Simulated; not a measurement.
# ZrSi2Cd2, a composed functional: a self-consistent calculation at fixed positions

Program: an electronic-structure code (development build), plane waves with its own PAW datasets. The cell is a known structure type with other elements put in, then strained and with its atoms displaced. It was generated, and needn't be a real material.

## Input

Lengths are in Å, energies in eV and positions fractional. Keys for the starting density, mixing and convergence are left out.

```yaml
crystal:
  lattice:
    - [-0.055117, 4.19758, 0.028281]
    - [4.108778, -0.055117, 0.056222]
    - [1.953474, 2.034332, -5.417493]
  atoms:
    - { symbol: Zr, position: [0.025298, 0.023454, 0.0053] }
    - { symbol: Si, position: [0.395706, 0.410477, 0.228817] }
    - { symbol: Si, position: [0.62465, 0.545845, 0.778997] }
    - { symbol: Cd, position: [0.753698, 0.24096, 0.475516] }
    - { symbol: Cd, position: [0.145457, 0.827326, 0.475304] }
kpoints:
  mp_grid: { grid: [5, 5, 4], shift: [0.5, 0.0, 0.0] }
magnetization:
  spin_polarized: false
scf:
  occupations: { method: fermi_dirac }
  lower_state_search: "off"
hamiltonian:
  pseudopotentials: { kind: paw }
  xc: { exchange: r2scan, correlation: pbesol }
basis:
  ecutwfc: 500
```

## Result

- Free energy: -22035.7194 eV per cell, -4407.1439 eV per atom (its zero depends on the PAW datasets)
- Energy extrapolated to zero smearing: -22035.6835 eV per cell
- Valence electrons: 60
- k-points at the start of the run: 51
- Spin: not polarised

Electrons near each atom are the smooth valence density's integral over a sphere (radii in Å: Zr 1.40, Si 1.40, Cd 1.40). The spheres may overlap, only waves up to 11 Å⁻¹ are summed, and the values aren't ionic charges.

| Atom | Electrons |
|---|---|
| Zr 1 | 9.82 |
| Si 2 | 3.66 |
| Si 3 | 3.57 |
| Cd 4 | 19.23 |
| Cd 5 | 19.27 |

Long-wave Fourier components of the smooth valence density, as its integral over the cell times exp(-iG·r), in electrons:

| h k l | d, Å | Re | Im |
|---|---|---|---|
| 0 0 1 | 5.458 | -24.3 | -5.70 |
| 1 0 0 | 3.935 | 14.5 | 2.22 |
| 1 0 1 | 3.898 | -4.81 | -5.97 |
| 0 1 0 | 3.879 | 12.1 | -3.42 |
| 0 1 1 | 3.809 | -2.97 | -1.14 |
| 1 -1 0 | 2.975 | -11.1 | -11.6 |
| 1 1 1 | 2.896 | -18.2 | -8.53 |
| 1 0 -1 | 2.768 | -2.20 | -2.08 |
| 0 1 -1 | 2.761 | -0.74 | 1.97 |
| 1 0 2 | 2.730 | 12.7 | 3.70 |
| 0 0 2 | 2.729 | 27.4 | 7.41 |
| 0 1 2 | 2.687 | 12.7 | -0.41 |
| 1 -1 1 | 2.623 | 20.8 | 12.3 |
| 1 -1 -1 | 2.601 | 23.1 | 7.47 |

This state isn't known to be the ground state.
